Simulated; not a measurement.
# S2NiLi2, PBE0: a self-consistent calculation at fixed positions

Program: an electronic-structure code (development build), plane waves with its own PAW datasets. The cell is a known structure type with other elements put in, at an estimated volume. It was generated, and needn't be a real material.

## Input

Lengths are in Å, energies in eV and positions fractional. Keys for the starting density, mixing and convergence are left out.

```yaml
crystal:
  lattice:
    - [0.0, 0.0, 2.92379341]
    - [3.96398886, -2.9438743, 1.4618972]
    - [3.96398886, 2.9438743, -1.4618972]
  atoms:
    - { symbol: S, position: [0.705, 0.795, 0.205], spin: 0.0 }
    - { symbol: S, position: [0.295, 0.205, 0.795], spin: 0.0 }
    - { symbol: Ni, position: [0.0, 0.0, 0.0], spin: 2.0 }
    - { symbol: Li, position: [0.5, 0.685, 0.685], spin: 0.0 }
    - { symbol: Li, position: [0.5, 0.315, 0.315], spin: 0.0 }
kpoints:
  mp_grid: { grid: [4, 2, 2], shift: [0, 0, 0] }
magnetization:
  spin_polarized: true
scf:
  occupations: { method: gaussian, width: 0.0212 }
hamiltonian:
  pseudopotentials: { kind: paw }
  xc: pbe0
basis:
  ecutwfc: 420
```

## Result

The hybrid ran on the mesh above. Its free energy and density were then corrected to a 7×4×4 mesh, by adding the change that a PBE run showed between the two meshes.

- Free energy: -8054.3865 eV per cell, -1610.8773 eV per atom (its zero depends on the PAW datasets)
- Valence electrons: 36
- k-points at the start of the run: 9
- Spin: collinear, with every site's spin moment under 0.01 μB

Electrons near each atom are the smooth valence density's integral over a sphere (radii in Å: S 1.32, Ni 1.38, Li 1.40). The spheres may overlap, only waves up to 11 Å⁻¹ are summed, and the values aren't ionic charges.

| Atom | Electrons |
|---|---|
| S 1 | 6.32 |
| S 2 | 6.32 |
| Ni 3 | 19.99 |
| Li 4 | 2.59 |
| Li 5 | 2.59 |

Long-wave Fourier components of the smooth valence density, as its integral over the cell times exp(-iG·r), in electrons:

| h k l | d, Å | Re | Im |
|---|---|---|---|
| 0 0 1 | 4.727 | 16.5 | 0.00 |
| 0 1 0 | 4.727 | 16.5 | 0.00 |
| 0 1 1 | 3.964 | 19.9 | 0.00 |
| 0 1 -1 | 2.944 | 12.7 | 0.00 |
| 1 0 -1 | 2.743 | 9.83 | 0.00 |
| 1 1 0 | 2.743 | 9.83 | 0.00 |
| 1 0 0 | 2.619 | 8.31 | 0.00 |
| 1 1 -1 | 2.619 | 8.31 | 0.00 |
| 0 1 2 | 2.411 | 16.0 | 0.00 |
| 0 2 1 | 2.411 | 16.0 | 0.00 |
| 0 0 2 | 2.363 | 7.15 | 0.00 |
| 0 2 0 | 2.363 | 7.15 | 0.00 |
| 1 0 -2 | 2.185 | 12.8 | 0.00 |
| 1 1 1 | 2.185 | 12.8 | 0.00 |

This state isn't known to be the ground state.
